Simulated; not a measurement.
# Ho6O6Cl6, PBE: a self-consistent calculation at fixed positions

Program: an electronic-structure code (development build), plane waves with its own PAW datasets. The cell is a slab in vacuum. It was generated, and needn't be a real material.

## Input

Lengths are in Å, energies in eV and positions fractional. Keys for the starting density, mixing and convergence are left out.

```yaml
crystal:
  lattice:
    - [6.485661, 0.0, 0.0]
    - [0.009284, 5.495338, 0.0]
    - [0.0, 0.0, 18.025334]
  atoms:
    - { symbol: Ho, position: [0.188661, 0.372341, 0.109487] }
    - { symbol: Ho, position: [0.167101, 0.922362, 0.26151] }
    - { symbol: Ho, position: [0.165417, 0.43923, 0.407064] }
    - { symbol: Ho, position: [0.830326, 0.888014, 0.113293] }
    - { symbol: Ho, position: [0.808607, 0.422004, 0.26635] }
    - { symbol: Ho, position: [0.833999, 0.939, 0.410868] }
    - { symbol: O, position: [0.016977, 0.142844, 0.036786] }
    - { symbol: O, position: [0.002643, 0.649726, 0.182941] }
    - { symbol: O, position: [0.979427, 0.188031, 0.33848] }
    - { symbol: O, position: [0.988749, 0.619998, 0.039523] }
    - { symbol: O, position: [0.002762, 0.147495, 0.189195] }
    - { symbol: O, position: [0.001907, 0.672047, 0.34399] }
    - { symbol: Cl, position: [0.643852, 0.409361, 0.113985] }
    - { symbol: Cl, position: [0.606215, 0.922196, 0.260196] }
    - { symbol: Cl, position: [0.605873, 0.44859, 0.407386] }
    - { symbol: Cl, position: [0.375476, 0.897149, 0.111927] }
    - { symbol: Cl, position: [0.376293, 0.40802, 0.2601] }
    - { symbol: Cl, position: [0.367415, 0.939167, 0.413673] }
kpoints:
  mp_grid: { grid: [3, 4, 1], shift: [0.5, 0.5, 0.0] }
magnetization:
  spin_polarized: false
scf:
  occupations: { method: fermi_dirac }
  lower_state_search: "off"
hamiltonian:
  pseudopotentials: { kind: paw }
  xc: pbe
basis:
  ecutwfc: 420
```

## Result

- Free energy: -77808.7772 eV per cell, -4322.7098 eV per atom (its zero depends on the PAW datasets)
- Energy extrapolated to zero smearing: -77806.7936 eV per cell
- Valence electrons: 204
- k-points at the start of the run: 6
- Spin: not polarised

Electrons near each atom are the smooth valence density's integral over a sphere (radii in Å: Ho 1.40, O 0.95, Cl 1.28). The spheres may overlap, only waves up to 11 Å⁻¹ are summed, and the values aren't ionic charges.

| Atom | Electrons |
|---|---|
| Ho 1 | 19.00 |
| Ho 2 | 19.07 |
| Ho 3 | 19.19 |
| Ho 4 | 19.02 |
| Ho 5 | 19.01 |
| Ho 6 | 19.09 |
| O 7 | 5.45 |
| O 8 | 5.68 |
| O 9 | 5.78 |
| O 10 | 5.42 |
| O 11 | 5.72 |
| O 12 | 5.79 |
| Cl 13 | 6.23 |
| Cl 14 | 6.27 |
| Cl 15 | 6.25 |
| Cl 16 | 6.23 |
| Cl 17 | 6.28 |
| Cl 18 | 6.23 |

Long-wave Fourier components of the smooth valence density, as the integral over the cell of the density times exp(-iG·r), in electrons:

| h k l | d, Å | Re | Im |
|---|---|---|---|
| 0 0 1 | 18.025 | 1.29 | -144 |
| 0 0 2 | 9.013 | -23.8 | 1.56 |
| 1 0 0 | 6.486 | 58.8 | -0.21 |
| 1 0 1 | 6.103 | 7.19 | -41.2 |
| 1 0 -1 | 6.103 | 6.17 | 38.5 |
| 0 0 3 | 6.008 | 3.11 | -47.7 |
| 0 1 0 | 5.495 | 0.07 | -1.78 |
| 1 0 2 | 5.264 | -5.36 | -1.83 |
| 1 0 -2 | 5.264 | -2.52 | -1.60 |
| 0 1 1 | 5.256 | -0.73 | -1.42 |
| 0 1 -1 | 5.256 | 1.74 | -1.31 |
| 0 1 2 | 4.692 | -0.46 | -2.07 |
| 0 1 -2 | 4.692 | -0.22 | 2.82 |
| 0 0 4 | 4.506 | -30.1 | -0.76 |

This state isn't known to be the ground state. Spin polarisation was switched off, and a magnetic state may lie much lower.
